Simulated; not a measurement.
# Tl3Pt3, r2SCAN: a self-consistent calculation at fixed positions

Program: an electronic-structure code (development build), plane waves with its own PAW datasets. The cell is a slab in vacuum. It was generated, and needn't be a real material.

## Input

Lengths are in Å, energies in eV and positions fractional. Keys for the starting density, mixing and convergence are left out.

```yaml
crystal:
  lattice:
    - [5.342057, 0.0, 0.0]
    - [-0.111849, -4.499137, 0.0]
    - [0.0, 0.0, 20.82342388]
  atoms:
    - { symbol: Tl, position: [0.536885, 0.000836, 0.40819416] }
    - { symbol: Tl, position: [0.805634, 0.989925, 0.52443652] }
    - { symbol: Tl, position: [0.02451, 0.008187, 0.41093137] }
    - { symbol: Pt, position: [0.297682, 0.009799, 0.52419336] }
    - { symbol: Pt, position: [0.793223, 0.470844, 0.59180584] }
    - { symbol: Pt, position: [0.810397, 0.474714, 0.44700344] }
kpoints:
  mp_grid: { grid: [4, 4, 1], shift: [0.5, 0.0, 0.0] }
magnetization:
  spin_polarized: false
scf:
  occupations: { method: fermi_dirac, width: 0.0125 }
  lower_state_search: "off"
hamiltonian:
  pseudopotentials: { kind: paw }
  xc: r2scan
efield:
  axis: 3
  dipole_correction: true
  amplitude: 0.238
basis:
  ecutwfc: 500
```

## Result

- Free energy: -71978.6530 eV per cell, -11996.4422 eV per atom (its zero depends on the PAW datasets)
- Energy extrapolated to zero smearing: -71978.6503 eV per cell
- Valence electrons: 93
- k-points at the start of the run: 8
- Spin: not polarised

Electrons near each atom are the smooth valence density's integral over a sphere (radii in Å: Tl 1.40, Pt 1.40). The spheres may overlap, only waves up to 11 Å⁻¹ are summed, and the values aren't ionic charges.

| Atom | Electrons |
|---|---|
| Tl 1 | 11.52 |
| Tl 2 | 11.68 |
| Tl 3 | 11.65 |
| Pt 4 | 16.93 |
| Pt 5 | 16.78 |
| Pt 6 | 17.10 |

Long-wave Fourier components of the smooth valence density, as its integral over the cell times exp(-iG·r), in electrons:

| h k l | d, Å | Re | Im |
|---|---|---|---|
| 0 0 1 | 20.823 | -83.6 | -5.26 |
| 0 0 2 | 10.412 | 58.9 | 8.23 |
| 0 0 3 | 6.941 | -28.0 | -7.81 |
| 1 0 0 | 5.340 | 8.89 | 24.6 |
| 0 0 4 | 5.206 | 1.00 | 4.45 |
| 1 0 1 | 5.173 | -9.98 | -20.9 |
| 1 0 -1 | 5.173 | -5.84 | -21.4 |
| 1 0 2 | 4.752 | 7.54 | 12.1 |
| 1 0 -2 | 4.752 | 3.02 | 12.0 |
| 0 1 0 | 4.499 | 14.5 | -5.67 |
| 0 1 1 | 4.398 | -13.6 | -4.47 |
| 0 1 -1 | 4.398 | -14.5 | 14.5 |
| 1 0 3 | 4.233 | -1.43 | -1.75 |
| 1 0 -3 | 4.233 | -2.10 | 0.77 |

This state isn't known to be the ground state.
